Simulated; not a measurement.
# Sc2H4, PBE: a self-consistent calculation at fixed positions

Program: an electronic-structure code (development build), plane waves with its own PAW datasets. The cell is strained, with displaced atoms. It was generated, and needn't be a real material.

## Input

Lengths are in Å, energies in eV and positions fractional. Keys for the starting density, mixing and convergence are left out.

```yaml
crystal:
  lattice:
    - [-2.41015, 4.788079, 2.37899]
    - [2.37928, -0.014164, 2.376448]
    - [2.370429, 2.376836, -0.005313]
  atoms:
    - { symbol: Sc, position: [0.946511, 0.903494, 0.113406] }
    - { symbol: Sc, position: [0.505078, 0.483182, 0.957878] }
    - { symbol: H, position: [0.144803, 0.433301, 0.196236] }
    - { symbol: H, position: [0.626686, 0.907256, 0.329446] }
    - { symbol: H, position: [0.359677, 0.002121, 0.860596] }
    - { symbol: H, position: [0.874866, 0.596482, 0.765401] }
kpoints:
  mp_grid: { grid: [3, 6, 7], shift: [0.0, 0.0, 0.5] }
magnetization:
  spin_polarized: false
scf:
  occupations: { method: fermi_dirac }
  lower_state_search: "off"
hamiltonian:
  pseudopotentials: { kind: paw }
  xc: pbe
basis:
  ecutwfc: 420
```

## Result

- Free energy: -4337.8515 eV per cell, -722.9752 eV per atom (its zero depends on the PAW datasets)
- Energy extrapolated to zero smearing: -4337.8276 eV per cell
- Valence electrons: 26
- k-points at the start of the run: 64
- Spin: not polarised

Electrons near each atom are the smooth valence density's integral over a sphere (radii in Å: Sc 1.40, H 0.66). The spheres may overlap, only waves up to 11 Å⁻¹ are summed, and the values aren't ionic charges.

| Atom | Electrons |
|---|---|
| Sc 1 | 9.79 |
| Sc 2 | 9.81 |
| H 3 | 0.69 |
| H 4 | 0.77 |
| H 5 | 0.70 |
| H 6 | 0.75 |

Long-wave Fourier components of the smooth valence density, as its integral over the cell times exp(-iG·r), in electrons:

| h k l | d, Å | Re | Im |
|---|---|---|---|
| 1 0 0 | 5.526 | -0.53 | 3.19 |
| 1 0 1 | 2.873 | -0.30 | -4.29 |
| 0 1 0 | 2.873 | -0.96 | 3.33 |
| 0 1 1 | 2.863 | -0.05 | -3.03 |
| 2 0 0 | 2.763 | 10.1 | 3.26 |
| 1 -1 0 | 2.761 | 10.6 | -2.22 |
| 0 0 1 | 2.747 | 10.4 | -2.33 |
| 1 1 1 | 2.739 | 11.9 | 3.11 |
| 2 0 1 | 2.389 | 7.86 | 1.44 |
| 1 -1 -1 | 2.382 | 6.97 | -0.11 |
| 1 1 0 | 2.380 | 5.88 | 4.36 |
| 2 -1 0 | 2.199 | 0.27 | 1.16 |
| 1 0 -1 | 2.185 | -1.86 | 4.56 |
| 2 1 1 | 2.182 | -0.64 | 1.24 |

This state isn't known to be the ground state.
